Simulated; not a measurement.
# Pd4Sb4Se4, r2SCAN: a self-consistent calculation at fixed positions

Program: an electronic-structure code (development build), plane waves with its own PAW datasets. The cell is a slab in vacuum. It was generated, and needn't be a real material.

## Input

Lengths are in Å, energies in eV and positions fractional. Keys for the starting density, mixing and convergence are left out.

```yaml
crystal:
  lattice:
    - [6.224819, 0.0, 0.0]
    - [0.032777, -6.26923, 0.0]
    - [0.0, 0.0, 21.86094232]
  atoms:
    - { symbol: Pd, position: [0.998008, 0.982913, 0.57543617] }
    - { symbol: Pd, position: [0.475937, 0.514527, 0.56660603] }
    - { symbol: Pd, position: [0.51314, 0.011211, 0.42120772] }
    - { symbol: Pd, position: [0.988118, 0.525693, 0.42351254] }
    - { symbol: Sb, position: [0.601149, 0.627036, 0.47174356] }
    - { symbol: Sb, position: [0.882371, 0.127398, 0.3912035] }
    - { symbol: Sb, position: [0.129147, 0.378585, 0.53344575] }
    - { symbol: Sb, position: [0.351504, 0.85884, 0.60577768] }
    - { symbol: Se, position: [0.383011, 0.381777, 0.3888213] }
    - { symbol: Se, position: [0.104843, 0.871881, 0.45937626] }
    - { symbol: Se, position: [0.870082, 0.599888, 0.6111787] }
    - { symbol: Se, position: [0.591472, 0.126789, 0.54462596] }
kpoints:
  mp_grid: { grid: [3, 3, 1], shift: [0.0, 0.5, 0.0] }
magnetization:
  spin_polarized: false
scf:
  occupations: { method: methfessel_paxton, width: 0.1455 }
  lower_state_search: "off"
hamiltonian:
  pseudopotentials: { kind: paw }
  xc: r2scan
efield:
  axis: 3
  dipole_correction: true
  amplitude: -0.295
basis:
  ecutwfc: 500
```

## Result

- Free energy: -75852.8214 eV per cell, -6321.0685 eV per atom (its zero depends on the PAW datasets)
- Energy extrapolated to zero smearing: -75852.8252 eV per cell
- Valence electrons: 196
- k-points at the start of the run: 5
- Spin: not polarised

Electrons near each atom are the smooth valence density's integral over a sphere (radii in Å: Pd 1.40, Sb 1.40, Se 1.40). The spheres may overlap, only waves up to 11 Å⁻¹ are summed, and the values aren't ionic charges.

| Atom | Electrons |
|---|---|
| Pd 1 | 17.33 |
| Pd 2 | 17.76 |
| Pd 3 | 17.29 |
| Pd 4 | 17.36 |
| Sb 5 | 13.18 |
| Sb 6 | 13.06 |
| Sb 7 | 13.09 |
| Sb 8 | 13.21 |
| Se 9 | 14.95 |
| Se 10 | 15.10 |
| Se 11 | 14.94 |
| Se 12 | 15.03 |

Long-wave Fourier components of the smooth valence density, as its integral over the cell times exp(-iG·r), in electrons:

| h k l | d, Å | Re | Im |
|---|---|---|---|
| 0 0 1 | 21.861 | -171 | -0.59 |
| 0 0 2 | 10.931 | 106 | 0.26 |
| 0 0 3 | 7.287 | -27.5 | 1.38 |
| 0 1 0 | 6.269 | -3.30 | 4.52 |
| 1 0 0 | 6.225 | -0.98 | -3.19 |
| 0 1 1 | 6.026 | -12.8 | -5.24 |
| 0 1 -1 | 6.026 | 18.0 | -3.49 |
| 1 0 1 | 5.987 | 1.24 | 4.34 |
| 1 0 -1 | 5.987 | 1.75 | 1.95 |
| 0 0 4 | 5.465 | -35.8 | -3.90 |
| 0 1 2 | 5.438 | 18.7 | 5.17 |
| 0 1 -2 | 5.438 | -21.1 | 2.53 |
| 1 0 2 | 5.409 | -2.73 | -3.47 |
| 1 0 -2 | 5.409 | -2.70 | -2.45 |

This state isn't known to be the ground state.
